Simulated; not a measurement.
# CuC2N2S2Co, PBEsol: a self-consistent calculation at fixed positions

Program: an electronic-structure code (development build), plane waves with its own PAW datasets. The cell is a crystal's, with a point defect. It was generated, and needn't be a real material.

## Input

Lengths are in Å, energies in eV and positions fractional. Keys for the starting density, mixing and convergence are left out.

```yaml
crystal:
  lattice:
    - [4.165079, 0.012407, 0.002344]
    - [1.782592, 5.532686, -0.025918]
    - [0.561469, 1.14838, 6.372455]
  atoms:
    - { symbol: Cu, position: [0.991321, 0.025027, 0.013637], spin: 1, spin_axis: [1.0, 0.0, 0.0] }
    - { symbol: C, position: [0.22511, 0.528962, 0.778059] }
    - { symbol: C, position: [0.767621, 0.509623, 0.207516] }
    - { symbol: "N", position: [0.857608, 0.271116, 0.162892] }
    - { symbol: "N", position: [0.151205, 0.71435, 0.828007] }
    - { symbol: S, position: [0.336923, 0.224526, 0.702079] }
    - { symbol: S, position: [0.682607, 0.765323, 0.300508] }
    - { symbol: Co, position: [0.451862, 0.200826, 0.353436], spin: 3, spin_axis: [-0.5, 0.86602, 0.0] }
kpoints:
  mp_grid: { grid: [5, 4, 3], shift: [0.0, 0.5, 0.0] }
magnetization:
  noncollinear: true
  spin_orbit: false
scf:
  occupations: { method: fermi_dirac }
hamiltonian:
  pseudopotentials: { kind: paw }
  xc: pbesol
basis:
  ecutwfc: 420
```

## Result

- Free energy: -14695.7115 eV per cell, -1836.9639 eV per atom (its zero depends on the PAW datasets)
- Energy extrapolated to zero smearing: -14695.6652 eV per cell
- Valence electrons: 66
- k-points at the start of the run: 30
- Spin: spinor wavefunctions
- Total spin moment of the cell: about (-1.0, 1.8, 0.0) μB

Electrons near each atom are the smooth valence density's integral over a sphere (radii in Å: Cu 1.40, C 1.06, N 1.02, S 1.32, Co 1.39). The spheres may overlap, only waves up to 11 Å⁻¹ are summed, and the values aren't ionic charges. The spin moments are the program's own, under a smooth weight round each atom that overlaps its neighbours', so an atom can show some of a neighbour's spin and they needn't add up to the total.

| Atom | Electrons | Spin moment (x, y, z), μB |
|---|---|---|
| Cu 1 | 18.59 | -0.03, 0.05, 0.00 |
| C 2 | 4.77 | 0.00, 0.00, 0.00 |
| C 3 | 4.12 | 0.01, -0.01, 0.00 |
| N 4 | 5.03 | -0.04, 0.07, 0.00 |
| N 5 | 5.36 | -0.01, 0.01, 0.00 |
| S 6 | 5.37 | -0.02, 0.04, 0.00 |
| S 7 | 5.62 | 0.00, 0.01, 0.00 |
| Co 8 | 16.23 | -0.86, 1.54, 0.00 |

Long-wave Fourier components of the smooth valence density, as its integral over the cell times exp(-iG·r), in electrons:

| h k l | d, Å | Re | Im |
|---|---|---|---|
| 0 0 1 | 6.378 | 11.2 | -13.7 |
| 0 1 0 | 5.445 | 14.8 | -16.5 |
| 0 1 1 | 4.546 | 0.42 | 0.63 |
| 1 0 0 | 3.959 | 4.81 | -3.17 |
| 0 1 -1 | 3.828 | 22.0 | 10.2 |
| 1 1 0 | 3.786 | 6.22 | 10.0 |
| 1 1 1 | 3.492 | 21.0 | -3.26 |
| 1 0 1 | 3.411 | 38.0 | 12.0 |
| 1 0 -1 | 3.318 | 14.2 | -5.04 |
| 0 0 2 | 3.189 | -1.06 | 9.43 |
| 1 1 -1 | 3.062 | 24.8 | -13.1 |
| 0 1 2 | 2.985 | 19.4 | 1.25 |
| 1 -1 0 | 2.825 | 11.0 | -9.20 |
| 0 2 0 | 2.722 | -2.75 | -13.1 |

This state isn't known to be the ground state.
